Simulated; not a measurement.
# Cu5S6, PBE: a self-consistent calculation at fixed positions

Program: an electronic-structure code (development build), plane waves with its own PAW datasets. The cell is a crystal's, with a point defect. It was generated, and needn't be a real material.

## Input

Lengths are in Å, energies in eV and positions fractional. Keys for the starting density, mixing and convergence are left out.

```yaml
crystal:
  lattice:
    - [3.862738, -0.011009, -0.033469]
    - [-1.940903, 3.327583, 0.029332]
    - [-0.144161, 0.062654, 16.781664]
  atoms:
    - { symbol: Cu, position: [0.656908, 0.339668, 0.249036] }
    - { symbol: Cu, position: [0.316914, 0.669375, 0.745093] }
    - { symbol: Cu, position: [0.667089, 0.331189, 0.612121] }
    - { symbol: Cu, position: [0.332252, 0.657066, 0.394475] }
    - { symbol: Cu, position: [0.660916, 0.329247, 0.894852] }
    - { symbol: S, position: [0.325638, 0.663745, 0.248812] }
    - { symbol: S, position: [0.64061, 0.308766, 0.751017] }
    - { symbol: S, position: [0.977881, 0.981745, 0.064416] }
    - { symbol: S, position: [0.017118, 0.005777, 0.564183] }
    - { symbol: S, position: [0.977536, 0.963864, 0.436615] }
    - { symbol: S, position: [0.019425, 0.013933, 0.936951] }
kpoints:
  mp_grid: { grid: [5, 5, 1], shift: [0.5, 0.5, 0.5] }
magnetization:
  spin_polarized: false
scf:
  occupations: { method: gaussian, width: 0.0565 }
  lower_state_search: "off"
hamiltonian:
  pseudopotentials: { kind: paw }
  xc: pbe
basis:
  ecutwfc: 420
```

## Result

- Free energy: -38539.1274 eV per cell, -3503.5570 eV per atom (its zero depends on the PAW datasets)
- Energy extrapolated to zero smearing: -38539.1213 eV per cell
- Valence electrons: 131
- k-points at the start of the run: 13
- Spin: not polarised

Electrons near each atom are the smooth valence density's integral over a sphere (radii in Å: Cu 1.40, S 1.32). The spheres may overlap, only waves up to 11 Å⁻¹ are summed, and the values aren't ionic charges.

| Atom | Electrons |
|---|---|
| Cu 1 | 18.69 |
| Cu 2 | 18.76 |
| Cu 3 | 18.63 |
| Cu 4 | 18.59 |
| Cu 5 | 18.56 |
| S 6 | 5.45 |
| S 7 | 5.58 |
| S 8 | 5.04 |
| S 9 | 5.41 |
| S 10 | 5.43 |
| S 11 | 5.40 |

Long-wave Fourier components of the smooth valence density, as its integral over the cell times exp(-iG·r), in electrons:

| h k l | d, Å | Re | Im |
|---|---|---|---|
| 0 0 1 | 16.779 | -14.7 | 12.1 |
| 0 0 2 | 8.390 | -20.4 | 15.8 |
| 0 0 3 | 5.593 | 10.2 | 14.9 |
| 0 0 4 | 4.195 | -4.38 | 12.6 |
| 0 0 5 | 3.356 | 12.4 | -5.66 |
| 1 -1 0 | 3.347 | -28.8 | -15.0 |
| 1 0 0 | 3.331 | -29.3 | 11.4 |
| 0 1 0 | 3.322 | -29.4 | -13.0 |
| 1 -1 -1 | 3.294 | 1.44 | -3.08 |
| 1 0 -1 | 3.274 | 7.82 | 14.4 |
| 1 -1 1 | 3.271 | 9.74 | -19.2 |
| 0 1 1 | 3.263 | 10.9 | -14.0 |
| 1 0 1 | 3.260 | 2.86 | 7.36 |
| 0 1 -1 | 3.254 | 2.30 | -8.45 |

This state isn't known to be the ground state.
